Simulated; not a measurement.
# Ga3Ti, a composed functional: a self-consistent calculation at fixed positions

Program: an electronic-structure code (development build), plane waves with its own PAW datasets. The cell is strained, with displaced atoms. It was generated, and needn't be a real material.

## Input

Lengths are in Å, energies in eV and positions fractional. Keys for the starting density, mixing and convergence are left out.

```yaml
crystal:
  lattice:
    - [0.052092, 3.852433, -0.045712]
    - [3.930604, 0.052092, 0.027709]
    - [1.959411, 2.004949, -4.367626]
  atoms:
    - { symbol: Ga, position: [0.461263, 0.490292, 0.985948], spin: 0.0 }
    - { symbol: Ga, position: [0.778675, 0.292908, 0.455495], spin: 0.0 }
    - { symbol: Ga, position: [0.201807, 0.748178, 0.4788], spin: 0.0 }
    - { symbol: Ti, position: [0.885991, 0.059703, 0.045402], spin: 1.0 }
kpoints:
  mp_grid: { grid: [3, 3, 3], shift: [0, 0, 0] }
magnetization:
  spin_polarized: true
scf:
  occupations: { method: cold, width: 0.0767 }
hamiltonian:
  pseudopotentials: { kind: paw }
  xc:
    exchange: pbe
    correlation: pbe
    exx: { coeff: 0.375, omega: 0.219 }
basis:
  ecutwfc: 420
```

## Result

The hybrid ran on the mesh above. Its free energy and density were then corrected to a 5×5×4 mesh, by adding the change that a PBE run showed between the two meshes.

- Free energy: -13850.2548 eV per cell, -3462.5637 eV per atom (its zero depends on the PAW datasets)
- Valence electrons: 51
- k-points at the start of the run: 14
- Spin: collinear
- Total spin moment of the cell: about 0.3 μB

Electrons near each atom are the smooth valence density's integral over a sphere (radii in Å: Ga 1.40, Ti 1.40). The spheres may overlap, only waves up to 11 Å⁻¹ are summed, and the values aren't ionic charges. The spin moments are the program's own, from other spheres that don't overlap.

| Atom | Electrons | Spin moment, μB |
|---|---|---|
| Ga 1 | 12.19 | -0.01 |
| Ga 2 | 12.21 | -0.01 |
| Ga 3 | 12.14 | 0.00 |
| Ti 4 | 10.93 | 0.40 |

Long-wave Fourier components of the smooth valence density, as its integral over the cell times exp(-iG·r), in electrons:

| h k l | d, Å | Re | Im |
|---|---|---|---|
| 0 0 1 | 4.357 | -1.43 | -6.08 |
| 0 1 0 | 3.602 | -4.99 | -3.34 |
| 0 1 1 | 3.562 | -2.02 | -6.51 |
| 1 0 1 | 3.554 | -5.08 | -0.63 |
| 1 0 0 | 3.491 | 1.25 | 3.32 |
| 1 1 1 | 2.788 | -1.60 | 1.40 |
| 1 -1 0 | 2.714 | -5.40 | 4.22 |
| 1 1 2 | 2.356 | 26.8 | 7.47 |
| 0 1 -1 | 2.353 | 0.98 | -1.39 |
| 1 0 2 | 2.346 | -0.19 | -1.71 |
| 1 1 0 | 2.341 | 27.2 | 3.23 |
| 1 -1 1 | 2.332 | 25.7 | 12.1 |
| 0 1 2 | 2.319 | -4.21 | -6.35 |
| 1 0 -1 | 2.292 | -9.37 | 4.15 |

This state isn't known to be the ground state.
